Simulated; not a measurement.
# C8Sc6Sr2, a composed functional: a self-consistent calculation at fixed positions

Program: an electronic-structure code (development build), plane waves with its own PAW datasets. The cell is a known structure type with other elements put in, at an estimated volume. It was generated, and needn't be a real material.

## Input

Lengths are in Å, energies in eV and positions fractional. Keys for the starting density, mixing and convergence are left out.

```yaml
crystal:
  lattice:
    - [5.92106, 0.0, 0.0]
    - [2.96053, -6.478538, 0.0]
    - [1.640014, 0.0, -5.689402]
  atoms:
    - { symbol: C, position: [0.2888, 0.2596, 0.9222] }
    - { symbol: C, position: [0.4516, 0.2596, 0.0778] }
    - { symbol: C, position: [0.7112, 0.7404, 0.0778] }
    - { symbol: C, position: [0.5484, 0.7404, 0.9222] }
    - { symbol: Sc, position: [0.3101, 0.3798, 0.5] }
    - { symbol: Sc, position: [0.6899, 0.6202, 0.5] }
    - { symbol: Sc, position: [0.7575, 0.0, 0.7575] }
    - { symbol: Sc, position: [0.2425, 0.0, 0.2425] }
    - { symbol: C, position: [0.0494, 0.742, 0.4205] }
    - { symbol: C, position: [0.2086, 0.742, 0.5795] }
    - { symbol: C, position: [0.9506, 0.258, 0.5795] }
    - { symbol: C, position: [0.7914, 0.258, 0.4205] }
    - { symbol: Sr, position: [0.26674, 0.0, 0.73315] }
    - { symbol: Sr, position: [0.73326, 0.0, 0.26685] }
    - { symbol: Sc, position: [0.18895, 0.6221, 0.0] }
    - { symbol: Sc, position: [0.81105, 0.3779, 0.0] }
kpoints:
  mp_grid: { grid: [4, 3, 3], shift: [0.5, 0.5, 0.0] }
magnetization:
  spin_polarized: false
scf:
  occupations: { method: fermi_dirac }
  lower_state_search: "off"
hamiltonian:
  pseudopotentials: { kind: paw }
  xc: { exchange: r2scan, correlation: pbesol }
basis:
  ecutwfc: 500
```

## Result

- Free energy: -22006.3218 eV per cell, -1375.3951 eV per atom (its zero depends on the PAW datasets)
- Energy extrapolated to zero smearing: -22006.2057 eV per cell
- Valence electrons: 118
- k-points at the start of the run: 18
- Spin: not polarised

Electrons near each atom are the smooth valence density's integral over a sphere (radii in Å: C 1.06, Sc 1.40, Sr 1.40). The spheres may overlap, only waves up to 11 Å⁻¹ are summed, and the values aren't ionic charges.

| Atom | Electrons |
|---|---|
| C 1 | 3.97 |
| C 2 | 3.97 |
| C 3 | 3.97 |
| C 4 | 3.97 |
| Sc 5 | 9.55 |
| Sc 6 | 9.55 |
| Sc 7 | 9.66 |
| Sc 8 | 9.66 |
| C 9 | 3.97 |
| C 10 | 3.97 |
| C 11 | 3.97 |
| C 12 | 3.97 |
| Sr 13 | 8.76 |
| Sr 14 | 8.76 |
| Sc 15 | 9.54 |
| Sc 16 | 9.54 |

Long-wave Fourier components of the smooth valence density, as its integral over the cell times exp(-iG·r), in electrons:

| h k l | d, Å | Re | Im |
|---|---|---|---|
| 0 1 0 | 6.479 | 6.51 | 0.00 |
| 0 0 1 | 5.689 | -0.66 | 0.00 |
| 1 0 0 | 5.209 | -0.47 | 0.00 |
| 1 1 0 | 5.209 | -0.47 | 0.00 |
| 1 0 1 | 4.444 | 0.09 | 0.00 |
| 1 1 1 | 4.444 | 0.09 | 0.00 |
| 0 1 1 | 4.275 | -0.55 | 0.00 |
| 0 1 -1 | 4.275 | -0.55 | 0.00 |
| 1 2 0 | 3.440 | -0.48 | 0.00 |
| 1 -1 0 | 3.440 | -0.48 | 0.00 |
| 1 0 -1 | 3.433 | -1.24 | 0.00 |
| 1 1 -1 | 3.433 | -1.23 | 0.00 |
| 0 2 0 | 3.239 | 4.12 | 0.00 |
| 1 2 1 | 3.190 | -19.0 | 0.00 |

This state isn't known to be the ground state.
